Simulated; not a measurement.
# CuNiBi2, r2SCAN: a self-consistent calculation at fixed positions

Program: an electronic-structure code (development build), plane waves with its own PAW datasets. The cell is a known structure type with other elements put in, then strained and with its atoms displaced. It was generated, and needn't be a real material.

## Input

Lengths are in Å, energies in eV and positions fractional. Keys for the starting density, mixing and convergence are left out.

```yaml
crystal:
  lattice:
    - [4.164624, 0.001726, -0.005018]
    - [-2.080817, 3.581663, -0.000903]
    - [-0.006365, -0.004997, 5.272497]
  atoms:
    - { symbol: Cu, position: [0.082807, 0.087655, 0.925231] }
    - { symbol: Ni, position: [0.007095, 0.037169, 0.54762] }
    - { symbol: Bi, position: [0.317232, 0.631831, 0.265265] }
    - { symbol: Bi, position: [0.601634, 0.321358, 0.744898] }
kpoints:
  mp_grid: { grid: [5, 5, 4], shift: [0.5, 0.5, 0.0] }
magnetization:
  spin_polarized: false
scf:
  occupations: { method: gaussian, width: 0.0256 }
  lower_state_search: "off"
hamiltonian:
  pseudopotentials: { kind: paw }
  xc: r2scan
basis:
  ecutwfc: 500
```

## Result

- Free energy: -37295.3796 eV per cell, -9323.8449 eV per atom (its zero depends on the PAW datasets)
- Energy extrapolated to zero smearing: -37295.3794 eV per cell
- Valence electrons: 67
- k-points at the start of the run: 51
- Spin: not polarised

Electrons near each atom are the smooth valence density's integral over a sphere (radii in Å: Cu 1.40, Ni 1.38, Bi 1.40). The spheres may overlap, only waves up to 11 Å⁻¹ are summed, and the values aren't ionic charges.

| Atom | Electrons |
|---|---|
| Cu 1 | 19.52 |
| Ni 2 | 18.22 |
| Bi 3 | 12.89 |
| Bi 4 | 13.29 |

Long-wave Fourier components of the smooth valence density, as its integral over the cell times exp(-iG·r), in electrons:

| h k l | d, Å | Re | Im |
|---|---|---|---|
| 0 0 1 | 5.272 | -1.74 | 12.7 |
| 1 0 0 | 3.602 | 17.0 | -11.5 |
| 1 -1 0 | 3.599 | 24.7 | 2.64 |
| 0 1 0 | 3.583 | 17.3 | -13.2 |
| 1 0 -1 | 2.978 | 7.01 | -12.1 |
| 1 -1 -1 | 2.974 | -13.4 | -14.7 |
| 1 -1 1 | 2.971 | 14.4 | 9.64 |
| 1 0 1 | 2.970 | -9.53 | 1.35 |
| 0 1 -1 | 2.966 | -18.2 | -15.5 |
| 0 1 1 | 2.961 | 16.1 | 7.25 |
| 0 0 2 | 2.636 | 5.11 | 4.71 |
| 1 0 -2 | 2.130 | 15.5 | -4.49 |
| 1 -1 -2 | 2.128 | 19.0 | -0.92 |
| 1 -1 2 | 2.126 | 18.5 | 5.53 |

This state isn't known to be the ground state.
